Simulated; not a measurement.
# SrCrO3, r2SCAN +U: a self-consistent calculation at fixed positions

Program: an electronic-structure code (development build), plane waves with its own PAW datasets. The cell is a known structure type with other elements put in, then strained and with its atoms displaced. It was generated, and needn't be a real material.

## Input

Lengths are in Å, energies in eV and positions fractional. Keys for the starting density, mixing and convergence are left out.

```yaml
crystal:
  lattice:
    - [3.774064, -0.040549, 0.030092]
    - [-0.040549, 3.968786, 0.080335]
    - [0.030092, 0.080335, 3.826456]
  symmetry: { detect: false, time_reversal: true }
  atoms:
    - { symbol: Sr, position: [0.509345, 0.480362, 0.490667] }
    - { symbol: Cr, position: [0.964737, 0.918391, 0.017897], spin: 3.0 }
    - { symbol: O, position: [0.499499, 0.974196, 0.987537] }
    - { symbol: O, position: [0.035659, 0.495777, 0.990424] }
    - { symbol: O, position: [0.032579, 0.992599, 0.45908] }
kpoints:
  mp_grid: { grid: [5, 5, 5], shift: [0.0, 0.5, 0.0] }
magnetization:
  spin_polarized: true
scf:
  occupations: { method: fermi_dirac }
  lower_state_search: "off"
hamiltonian:
  pseudopotentials: { kind: paw }
  xc: r2scan
  hubbard:
    projectors: atomic
    sites: [{ l: d, u_eff: 5.39, site: 1 }]
    double_counting: amf
basis:
  ecutwfc: 500
```

## Result

- Free energy: -8649.1844 eV per cell, -1729.8369 eV per atom (its zero depends on the PAW datasets)
- Energy extrapolated to zero smearing: -8649.1840 eV per cell
- Valence electrons: 42
- k-points at the start of the run: 63
- Spin: collinear
- Total spin moment of the cell: about 2.0 μB

Electrons near each atom are the smooth valence density's integral over a sphere (radii in Å: Sr 1.40, Cr 1.40, O 0.95). The spheres may overlap, only waves up to 11 Å⁻¹ are summed, and the values aren't ionic charges. The spin moments are the program's own, from other spheres that don't overlap.

| Atom | Electrons | Spin moment, μB |
|---|---|---|
| Sr 1 | 8.08 | 0.00 |
| Cr 2 | 15.12 | 1.23 |
| O 3 | 5.79 | 0.14 |
| O 4 | 5.80 | 0.12 |
| O 5 | 5.78 | 0.11 |

Eigenvalues of the Hubbard occupation matrices (spin up; spin down):

- Cr 2 3d: 0.34 0.50 0.53 0.98 0.98; 0.29 0.32 0.46 0.55 0.55

Long-wave Fourier components of the smooth valence density, as the integral over the cell of the density times exp(-iG·r), in electrons:

| h k l | d, Å | Re | Im |
|---|---|---|---|
| 0 1 0 | 3.966 | 8.33 | 5.45 |
| 0 0 1 | 3.824 | 9.73 | -2.15 |
| 1 0 0 | 3.773 | 9.11 | 0.47 |
| 0 1 1 | 2.811 | 7.99 | 3.56 |
| 1 -1 0 | 2.763 | 8.21 | -2.59 |
| 1 0 1 | 2.708 | 8.36 | -0.32 |
| 1 1 0 | 2.705 | 6.21 | 5.53 |
| 0 1 -1 | 2.697 | 6.84 | 6.72 |
| 1 0 -1 | 2.664 | 8.00 | 3.37 |
| 1 -1 -1 | 2.258 | -5.61 | 3.08 |
| 1 1 1 | 2.251 | -7.48 | 3.26 |
| 1 -1 1 | 2.222 | -6.58 | -1.65 |
| 1 1 -1 | 2.167 | -7.83 | 7.32 |
| 0 2 0 | 1.983 | 14.4 | 7.50 |

This state isn't known to be the ground state.
